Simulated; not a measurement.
# As2CaZn2, a composed functional: a self-consistent calculation at fixed positions

Program: an electronic-structure code (development build), plane waves with its own PAW datasets. The cell is a known structure type with other elements put in, at an estimated volume, with no exact symmetry. It was generated, and needn't be a real material.

## Input

Lengths are in Å, energies in eV and positions fractional. Keys for the starting density, mixing and convergence are left out.

```yaml
crystal:
  lattice:
    - [4.18085321, 0.0132931, -0.01821266]
    - [-2.07891448, 3.69089186, -0.08978967]
    - [-0.03067501, -0.19233761, 6.86937096]
  atoms:
    - { symbol: As, position: [0.321969, 0.646643, 0.251685] }
    - { symbol: As, position: [0.673291, 0.341227, 0.739019] }
    - { symbol: Ca, position: [0.004004, 0.004286, 0.99453] }
    - { symbol: Zn, position: [0.312028, 0.640819, 0.632465] }
    - { symbol: Zn, position: [0.671351, 0.346529, 0.380743] }
kpoints:
  mp_grid: { grid: [5, 5, 3], shift: [0.5, 0.5, 0.5] }
magnetization:
  spin_polarized: false
scf:
  occupations: { method: fermi_dirac, width: 0.0121 }
  lower_state_search: "off"
hamiltonian:
  pseudopotentials: { kind: paw }
  xc: { exchange: pbe, correlation: lda }
basis:
  ecutwfc: 420
```

## Result

- Free energy: -18332.0717 eV per cell, -3666.4143 eV per atom (its zero depends on the PAW datasets)
- Energy extrapolated to zero smearing: -18332.0717 eV per cell
- Valence electrons: 64
- k-points at the start of the run: 38
- Spin: not polarised

Electrons near each atom are the smooth valence density's integral over a sphere (radii in Å: As 1.40, Ca 1.40, Zn 1.40). The spheres may overlap, only waves up to 11 Å⁻¹ are summed, and the values aren't ionic charges.

| Atom | Electrons |
|---|---|
| As 1 | 14.29 |
| As 2 | 14.35 |
| Ca 3 | 8.46 |
| Zn 4 | 11.31 |
| Zn 5 | 11.31 |

Long-wave Fourier components of the smooth valence density, as its integral over the cell times exp(-iG·r), in electrons:

| h k l | d, Å | Re | Im |
|---|---|---|---|
| 0 0 1 | 6.862 | -7.98 | 0.87 |
| 0 1 0 | 3.693 | -17.9 | -1.13 |
| 1 0 0 | 3.648 | -11.7 | -0.73 |
| 1 -1 0 | 3.629 | -12.9 | 0.16 |
| 0 0 2 | 3.431 | -15.9 | -0.82 |
| 0 1 -1 | 3.329 | 6.40 | 0.91 |
| 1 0 -1 | 3.268 | 19.5 | -1.20 |
| 1 -1 1 | 3.234 | 19.8 | 0.49 |
| 1 -1 -1 | 3.183 | 4.35 | 1.67 |
| 0 1 1 | 3.180 | 21.0 | 1.23 |
| 1 0 1 | 3.176 | 3.87 | -0.60 |
| 0 1 -2 | 2.585 | 4.33 | -2.21 |
| 1 0 -2 | 2.543 | 25.4 | 1.11 |
| 1 -1 2 | 2.518 | 25.4 | -0.35 |

This state isn't known to be the ground state.
